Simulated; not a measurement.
# Se12Re4, r2SCAN: a self-consistent calculation at fixed positions

Program: an electronic-structure code (development build), plane waves with its own PAW datasets. The cell is a slab in vacuum. It was generated, and needn't be a real material.

## Input

Lengths are in Å, energies in eV and positions fractional. Keys for the starting density, mixing and convergence are left out.

```yaml
crystal:
  lattice:
    - [9.071392, 0.0, 0.0]
    - [-2.708848, 8.388152, 0.0]
    - [0.0, 0.0, 22.72440314]
  atoms:
    - { symbol: Se, position: [0.836346, 0.716862, 0.62065725] }
    - { symbol: Se, position: [0.061687, 0.523728, 0.47170209] }
    - { symbol: Se, position: [0.25993, 0.271982, 0.60983643] }
    - { symbol: Se, position: [0.559452, 0.042836, 0.44720037] }
    - { symbol: Se, position: [0.201292, 0.902214, 0.53632828] }
    - { symbol: Se, position: [0.968279, 0.182189, 0.39067052] }
    - { symbol: Se, position: [0.431193, 0.642075, 0.38709817] }
    - { symbol: Se, position: [0.630702, 0.37022, 0.53061993] }
    - { symbol: Se, position: [0.875565, 0.12113, 0.54713057] }
    - { symbol: Se, position: [0.428217, 0.670257, 0.54739516] }
    - { symbol: Se, position: [0.718918, 0.43823, 0.3802818] }
    - { symbol: Se, position: [0.155673, 0.888418, 0.37404723] }
    - { symbol: Re, position: [0.047131, 0.998553, 0.62595277] }
    - { symbol: Re, position: [0.819321, 0.290383, 0.46473601] }
    - { symbol: Re, position: [0.543531, 0.516103, 0.62109675] }
    - { symbol: Re, position: [0.314026, 0.816386, 0.46039805] }
kpoints:
  mp_grid: { grid: [2, 2, 1], shift: [0.5, 0.5, 0.0] }
magnetization:
  spin_polarized: false
scf:
  occupations: { method: fermi_dirac }
  lower_state_search: "off"
hamiltonian:
  pseudopotentials: { kind: paw }
  xc: r2scan
efield:
  axis: 3
  dipole_correction: true
basis:
  ecutwfc: 500
```

## Result

- Free energy: -109241.7803 eV per cell, -6827.6113 eV per atom (its zero depends on the PAW datasets)
- Energy extrapolated to zero smearing: -109241.3486 eV per cell
- Valence electrons: 252
- k-points at the start of the run: 2
- Spin: not polarised

Electrons near each atom are the smooth valence density's integral over a sphere (radii in Å: Se 1.40, Re 1.40). The spheres may overlap, only waves up to 11 Å⁻¹ are summed, and the values aren't ionic charges.

| Atom | Electrons |
|---|---|
| Se 1 | 14.82 |
| Se 2 | 14.81 |
| Se 3 | 14.80 |
| Se 4 | 14.86 |
| Se 5 | 15.06 |
| Se 6 | 14.73 |
| Se 7 | 14.65 |
| Se 8 | 14.85 |
| Se 9 | 14.81 |
| Se 10 | 14.81 |
| Se 11 | 14.67 |
| Se 12 | 14.67 |
| Re 13 | 13.08 |
| Re 14 | 13.36 |
| Re 15 | 13.09 |
| Re 16 | 13.41 |

Long-wave Fourier components of the smooth valence density, as its integral over the cell times exp(-iG·r), in electrons:

| h k l | d, Å | Re | Im |
|---|---|---|---|
| 0 0 1 | 22.724 | -213 | 0.18 |
| 0 0 2 | 11.362 | 117 | 0.17 |
| 1 0 0 | 8.632 | 5.12 | -3.13 |
| 0 1 0 | 8.388 | -3.44 | 1.40 |
| 1 0 1 | 8.070 | -1.59 | 3.53 |
| 1 0 -1 | 8.070 | -2.26 | 1.64 |
| 0 1 1 | 7.869 | 0.99 | 0.36 |
| 0 1 -1 | 7.869 | 3.27 | 1.15 |
| 0 0 3 | 7.575 | -13.9 | -0.36 |
| 1 -1 0 | 7.228 | -5.94 | -7.65 |
| 1 -1 1 | 6.888 | 25.5 | 48.1 |
| 1 -1 -1 | 6.888 | 10.4 | -42.9 |
| 1 0 2 | 6.874 | -6.84 | -1.96 |
| 1 0 -2 | 6.874 | -3.44 | -0.52 |

This state isn't known to be the ground state.
